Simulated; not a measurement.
# Sb6Y7, r2SCAN: a self-consistent calculation at fixed positions

Program: an electronic-structure code (development build), plane waves with its own PAW datasets. The cell is a crystal's, with a point defect. It was generated, and needn't be a real material.

## Input

Lengths are in Å, energies in eV and positions fractional. Keys for the starting density, mixing and convergence are left out.

```yaml
crystal:
  lattice:
    - [-4.653796, 4.65382, 4.65205]
    - [4.73305, -4.559944, 4.637427]
    - [4.654842, 4.56099, -4.558174]
  atoms:
    - { symbol: Sb, position: [0.243559, 0.625541, 0.398534] }
    - { symbol: Sb, position: [0.360906, 0.210329, 0.572385] }
    - { symbol: Sb, position: [0.739754, 0.888014, 0.132552] }
    - { symbol: Sb, position: [0.135121, 0.779861, 0.900052] }
    - { symbol: Sb, position: [0.639879, 0.371042, 0.261591] }
    - { symbol: Sb, position: [0.889492, 0.165751, 0.808208] }
    - { symbol: "Y", position: [0.202377, 0.153928, 0.194085] }
    - { symbol: "Y", position: [0.553109, 0.010576, 0.389345] }
    - { symbol: "Y", position: [0.984446, 0.871051, 0.520452] }
    - { symbol: "Y", position: [0.365458, 0.484924, 0.003909] }
    - { symbol: "Y", position: [0.628355, 0.654962, 0.648063] }
    - { symbol: "Y", position: [0.025612, 0.338994, 0.495638] }
    - { symbol: "Y", position: [0.475013, 0.941161, 0.83971] }
kpoints:
  mp_grid: { grid: [3, 3, 3], shift: [0.5, 0.0, 0.0] }
magnetization:
  spin_polarized: false
scf:
  occupations: { method: fermi_dirac }
  lower_state_search: "off"
hamiltonian:
  pseudopotentials: { kind: paw }
  xc: r2scan
basis:
  ecutwfc: 500
```

## Result

- Free energy: -66025.2912 eV per cell, -5078.8686 eV per atom (its zero depends on the PAW datasets)
- Energy extrapolated to zero smearing: -66025.1375 eV per cell
- Valence electrons: 167
- k-points at the start of the run: 14
- Spin: not polarised

Electrons near each atom are the smooth valence density's integral over a sphere (radii in Å: Sb 1.40, Y 1.40). The spheres may overlap, only waves up to 11 Å⁻¹ are summed, and the values aren't ionic charges.

| Atom | Electrons |
|---|---|
| Sb 1 | 13.29 |
| Sb 2 | 13.39 |
| Sb 3 | 13.34 |
| Sb 4 | 13.25 |
| Sb 5 | 13.24 |
| Sb 6 | 13.19 |
| Y 7 | 8.97 |
| Y 8 | 8.85 |
| Y 9 | 8.76 |
| Y 10 | 8.73 |
| Y 11 | 8.81 |
| Y 12 | 8.85 |
| Y 13 | 8.91 |

Long-wave Fourier components of the smooth valence density, as its integral over the cell times exp(-iG·r), in electrons:

| h k l | d, Å | Re | Im |
|---|---|---|---|
| 0 1 0 | 6.659 | 14.1 | -2.12 |
| 1 0 0 | 6.608 | -7.52 | -9.36 |
| 1 -1 0 | 6.575 | 3.89 | 9.96 |
| 0 0 1 | 6.575 | -12.5 | -3.66 |
| 1 0 -1 | 6.547 | -3.27 | -4.26 |
| 0 1 -1 | 6.475 | 14.6 | 2.46 |
| 1 -1 -1 | 4.693 | 4.94 | 10.2 |
| 1 1 -1 | 4.644 | 1.63 | -2.53 |
| 1 -1 1 | 4.607 | -2.10 | 3.25 |
| 0 1 1 | 3.848 | 3.60 | 18.9 |
| 1 1 0 | 3.841 | 6.39 | 14.3 |
| 1 -2 0 | 3.822 | 2.07 | 9.04 |
| 1 0 1 | 3.814 | 5.94 | 16.4 |
| 2 -1 -1 | 3.805 | -12.8 | 13.0 |

This state isn't known to be the ground state.
